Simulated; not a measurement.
# Lu2, r2SCAN: a self-consistent calculation at fixed positions

Program: an electronic-structure code (development build), plane waves with its own PAW datasets. The cell is a known structure type with other elements put in, at an estimated volume. It was generated, and needn't be a real material.

## Input

Lengths are in Å, energies in eV and positions fractional. Keys for the starting density, mixing and convergence are left out.

```yaml
crystal:
  lattice:
    - [3.372626, 0.0, 0.0]
    - [-1.686313, 2.920781, 0.0]
    - [0.0, 0.0, 5.363737]
  atoms:
    - { symbol: Lu, position: [0.33333, 0.66667, 0.25] }
    - { symbol: Lu, position: [0.66666, 0.33333, 0.75] }
kpoints:
  mp_grid: { grid: [6, 6, 4], shift: [0.0, 0.0, 0.5] }
magnetization:
  spin_polarized: false
scf:
  occupations: { method: fermi_dirac }
  lower_state_search: "off"
hamiltonian:
  pseudopotentials: { kind: paw }
  xc: r2scan
basis:
  ecutwfc: 500
```

## Result

- Free energy: -29487.3652 eV per cell, -14743.6826 eV per atom (its zero depends on the PAW datasets)
- Energy extrapolated to zero smearing: -29487.3185 eV per cell
- Valence electrons: 50
- k-points at the start of the run: 14
- Spin: not polarised

Electrons near each atom are the smooth valence density's integral over a sphere (radii in Å: Lu 1.40). The spheres may overlap, only waves up to 11 Å⁻¹ are summed, and the values aren't ionic charges.

| Atom | Electrons |
|---|---|
| Lu 1 | 22.93 |
| Lu 2 | 22.93 |

Long-wave Fourier components of the smooth valence density, as its integral over the cell times exp(-iG·r), in electrons:

| h k l | d, Å | Re | Im |
|---|---|---|---|
| 0 1 0 | 2.921 | -16.9 | 0.00 |
| 1 0 0 | 2.921 | -16.9 | 0.00 |
| 1 -1 0 | 2.921 | -16.9 | 0.00 |
| 0 0 2 | 2.682 | -31.9 | 0.00 |
| 0 1 1 | 2.565 | 26.8 | 0.00 |
| 0 1 -1 | 2.565 | -26.8 | 0.00 |
| 1 0 1 | 2.565 | -26.8 | 0.00 |
| 1 0 -1 | 2.565 | 26.8 | 0.00 |
| 1 -1 1 | 2.565 | 26.8 | 0.00 |
| 1 -1 -1 | 2.565 | -26.8 | 0.00 |
| 0 1 2 | 1.975 | 12.5 | 0.00 |
| 0 1 -2 | 1.975 | 12.5 | 0.00 |
| 1 0 2 | 1.975 | 12.5 | 0.00 |
| 1 0 -2 | 1.975 | 12.5 | 0.00 |

This state isn't known to be the ground state.
